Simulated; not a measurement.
# Sr2B4Ir4, PBE: a self-consistent calculation at fixed positions

Program: an electronic-structure code (development build), plane waves with its own PAW datasets. The cell is strained, with displaced atoms. It was generated, and needn't be a real material.

## Input

Lengths are in Å, energies in eV and positions fractional. Keys for the starting density, mixing and convergence are left out.

```yaml
crystal:
  lattice:
    - [0.042748, 4.625297, 3.012866]
    - [-0.008235, -4.670699, 3.083707]
    - [5.419326, 0.051767, -3.017585]
  atoms:
    - { symbol: Sr, position: [0.024163, 0.017966, 0.979335] }
    - { symbol: Sr, position: [0.766186, 0.244362, 0.473038] }
    - { symbol: B, position: [0.324246, 0.748335, 0.002163] }
    - { symbol: B, position: [0.628817, 0.342924, 0.020838] }
    - { symbol: B, position: [0.417082, 0.561192, 0.491534] }
    - { symbol: B, position: [0.092853, 0.9218, 0.501613] }
    - { symbol: Ir, position: [0.44348, 0.342145, 0.739574] }
    - { symbol: Ir, position: [0.601683, 0.602321, 0.240432] }
    - { symbol: Ir, position: [0.41525, 0.909339, 0.781581] }
    - { symbol: Ir, position: [0.172047, 0.626767, 0.238858] }
kpoints:
  mp_grid: { grid: [4, 4, 4], shift: [0.0, 0.5, 0.5] }
magnetization:
  spin_polarized: false
scf:
  occupations: { method: fermi_dirac }
  lower_state_search: "off"
hamiltonian:
  pseudopotentials: { kind: paw }
  xc: pbe
basis:
  ecutwfc: 420
```

## Result

- Free energy: -55454.0286 eV per cell, -5545.4029 eV per atom (its zero depends on the PAW datasets)
- Energy extrapolated to zero smearing: -55453.9928 eV per cell
- Valence electrons: 100
- k-points at the start of the run: 32
- Spin: not polarised

Electrons near each atom are the smooth valence density's integral over a sphere (radii in Å: Sr 1.40, B 1.15, Ir 1.40). The spheres may overlap, only waves up to 11 Å⁻¹ are summed, and the values aren't ionic charges.

| Atom | Electrons |
|---|---|
| Sr 1 | 8.20 |
| Sr 2 | 8.18 |
| B 3 | 3.25 |
| B 4 | 4.25 |
| B 5 | 3.15 |
| B 6 | 2.87 |
| Ir 7 | 16.62 |
| Ir 8 | 16.66 |
| Ir 9 | 16.58 |
| Ir 10 | 16.45 |

Long-wave Fourier components of the smooth valence density, as its integral over the cell times exp(-iG·r), in electrons:

| h k l | d, Å | Re | Im |
|---|---|---|---|
| 0 0 1 | 5.436 | 3.80 | -1.01 |
| 0 1 0 | 4.648 | -10.5 | 8.12 |
| 1 -1 0 | 4.647 | -2.07 | -4.42 |
| 0 1 -1 | 4.635 | -13.6 | -17.1 |
| 1 0 0 | 4.617 | -23.7 | -12.1 |
| 1 0 -1 | 4.562 | -6.87 | 11.0 |
| 1 -1 1 | 3.552 | 13.9 | -1.76 |
| 1 -1 -1 | 3.514 | -5.60 | -0.04 |
| 1 1 -1 | 3.048 | 0.09 | 5.01 |
| 1 0 1 | 2.969 | 7.80 | -18.5 |
| 0 1 1 | 2.966 | 19.9 | 23.7 |
| 0 1 -2 | 2.956 | 16.1 | -20.0 |
| 1 0 -2 | 2.925 | 23.2 | 13.0 |
| 0 0 2 | 2.718 | -22.3 | 2.25 |

This state isn't known to be the ground state.
